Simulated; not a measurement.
# CrS, a composed functional: a self-consistent calculation at fixed positions

Program: an electronic-structure code (development build), plane waves with its own PAW datasets. The cell is a known structure type with other elements put in, at an estimated volume. It was generated, and needn't be a real material.

## Input

Lengths are in Å, energies in eV and positions fractional. Keys for the starting density, mixing and convergence are left out.

```yaml
crystal:
  lattice:
    - [0.0, 2.473971, 2.473971]
    - [2.473971, 0.0, 2.473971]
    - [2.473971, 2.473971, 0.0]
  atoms:
    - { symbol: Cr, position: [0.0, 0.0, 0.0], spin: 3.0 }
    - { symbol: S, position: [0.5, 0.5, 0.5] }
kpoints:
  mp_grid: { grid: [4, 4, 4], shift: [0, 0, 0] }
magnetization:
  spin_polarized: true
scf:
  occupations: { method: fermi_dirac }
hamiltonian:
  pseudopotentials: { kind: paw }
  xc: { exchange: pbe, correlation: pbe, exx: { coeff: 0.181 } }
basis:
  ecutwfc: 420
```

## Result

The hybrid ran on the mesh above. Its free energy and density were then corrected to a 6×6×6 mesh, by adding the change that a PBE run showed between the two meshes.

- Free energy: -4281.0151 eV per cell, -2140.5076 eV per atom (its zero depends on the PAW datasets)
- Valence electrons: 20
- k-points at the start of the run: 8
- Spin: collinear
- Total spin moment of the cell: about 3.9 μB

Electrons near each atom are the smooth valence density's integral over a sphere (radii in Å: Cr 1.40, S 1.32). The spheres may overlap, only waves up to 11 Å⁻¹ are summed, and the values aren't ionic charges. The spin moments are the program's own, from other spheres that don't overlap.

| Atom | Electrons | Spin moment, μB |
|---|---|---|
| Cr 1 | 13.30 | 3.46 |
| S 2 | 5.61 | -0.04 |

Long-wave Fourier components of the smooth valence density, as the integral over the cell of the density times exp(-iG·r), in electrons:

| h k l | d, Å | Re | Im |
|---|---|---|---|
| 0 0 1 | 2.857 | 6.67 | 0.00 |
| 0 1 0 | 2.857 | 6.67 | 0.00 |
| 1 0 0 | 2.857 | 6.67 | 0.00 |
| 1 1 1 | 2.857 | 6.67 | 0.00 |
| 0 1 1 | 2.474 | 9.93 | 0.00 |
| 1 0 1 | 2.474 | 9.93 | 0.00 |
| 1 1 0 | 2.474 | 9.93 | 0.00 |
| 1 1 2 | 1.749 | 6.04 | 0.00 |
| 1 2 1 | 1.749 | 6.04 | 0.00 |
| 1 -1 0 | 1.749 | 6.04 | 0.00 |
| 2 1 1 | 1.749 | 6.04 | 0.00 |
| 0 1 -1 | 1.749 | 6.04 | 0.00 |
| 1 0 -1 | 1.749 | 6.04 | 0.00 |
| 0 1 2 | 1.492 | 4.57 | 0.00 |

This state isn't known to be the ground state. The atoms' spin moments are those before the correction to the finer mesh. A hybrid can settle in a wrong state on a partly filled d or f shell, so these values are doubtful.
